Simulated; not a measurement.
# Nb6Tl2, r2SCAN: a self-consistent calculation at fixed positions

Program: an electronic-structure code (development build), plane waves with its own PAW datasets. The cell matches entry 1521727 of the Crystallography Open Database, at 0.969 times its volume per atom.

## Input

Lengths are in Å, energies in eV and positions fractional. Keys for the starting density, mixing and convergence are left out.

```yaml
crystal:
  lattice:
    - [5.24202019, 0.0, 0.0]
    - [0.0, 5.24202019, 0.0]
    - [0.0, 0.0, 5.24202019]
  atoms:
    - { symbol: Nb, position: [0.25, 0.0, 0.5] }
    - { symbol: Nb, position: [0.5, 0.75, 0.0] }
    - { symbol: Nb, position: [0.75, 0.0, 0.5] }
    - { symbol: Nb, position: [0.5, 0.25, 0.0] }
    - { symbol: Nb, position: [0.0, 0.5, 0.75] }
    - { symbol: Nb, position: [0.0, 0.5, 0.25] }
    - { symbol: Tl, position: [0.0, 0.0, 0.0] }
    - { symbol: Tl, position: [0.5, 0.5, 0.5] }
kpoints:
  mp_grid: { grid: [4, 4, 4], shift: [0.0, 0.0, 0.0] }
magnetization:
  spin_polarized: false
scf:
  occupations: { method: gaussian, width: 0.0808 }
  lower_state_search: "off"
hamiltonian:
  pseudopotentials: { kind: paw }
  xc: r2scan
basis:
  ecutwfc: 500
```

## Result

- Free energy: -50297.7055 eV per cell, -6287.2132 eV per atom (its zero depends on the PAW datasets)
- Energy extrapolated to zero smearing: -50297.6878 eV per cell
- Valence electrons: 104
- k-points at the start of the run: 10
- Spin: not polarised

Electrons near each atom are the smooth valence density's integral over a sphere (radii in Å: Nb 1.40, Tl 1.40). The spheres may overlap, only waves up to 11 Å⁻¹ are summed, and the values aren't ionic charges.

| Atom | Electrons |
|---|---|
| Nb 1 | 11.47 |
| Nb 2 | 11.47 |
| Nb 3 | 11.47 |
| Nb 4 | 11.47 |
| Nb 5 | 11.47 |
| Nb 6 | 11.47 |
| Tl 7 | 11.79 |
| Tl 8 | 11.79 |

Long-wave Fourier components of the smooth valence density, as its integral over the cell times exp(-iG·r), in electrons:

| h k l | d, Å | Re | Im |
|---|---|---|---|
| 0 1 1 | 3.707 | 0.17 | 0.00 |
| 0 1 -1 | 3.707 | 0.17 | 0.00 |
| 1 0 1 | 3.707 | 0.17 | 0.00 |
| 1 0 -1 | 3.707 | 0.17 | 0.00 |
| 1 1 0 | 3.707 | 0.17 | 0.00 |
| 1 -1 0 | 3.707 | 0.17 | 0.00 |
| 0 0 2 | 2.621 | 23.2 | 0.00 |
| 0 2 0 | 2.621 | 23.2 | 0.00 |
| 2 0 0 | 2.621 | 23.2 | 0.00 |
| 0 1 2 | 2.344 | 19.3 | 0.00 |
| 0 1 -2 | 2.344 | 19.3 | 0.00 |
| 0 2 1 | 2.344 | -19.3 | 0.00 |
| 0 2 -1 | 2.344 | -19.3 | 0.00 |
| 1 0 2 | 2.344 | -19.3 | 0.00 |

This state isn't known to be the ground state.
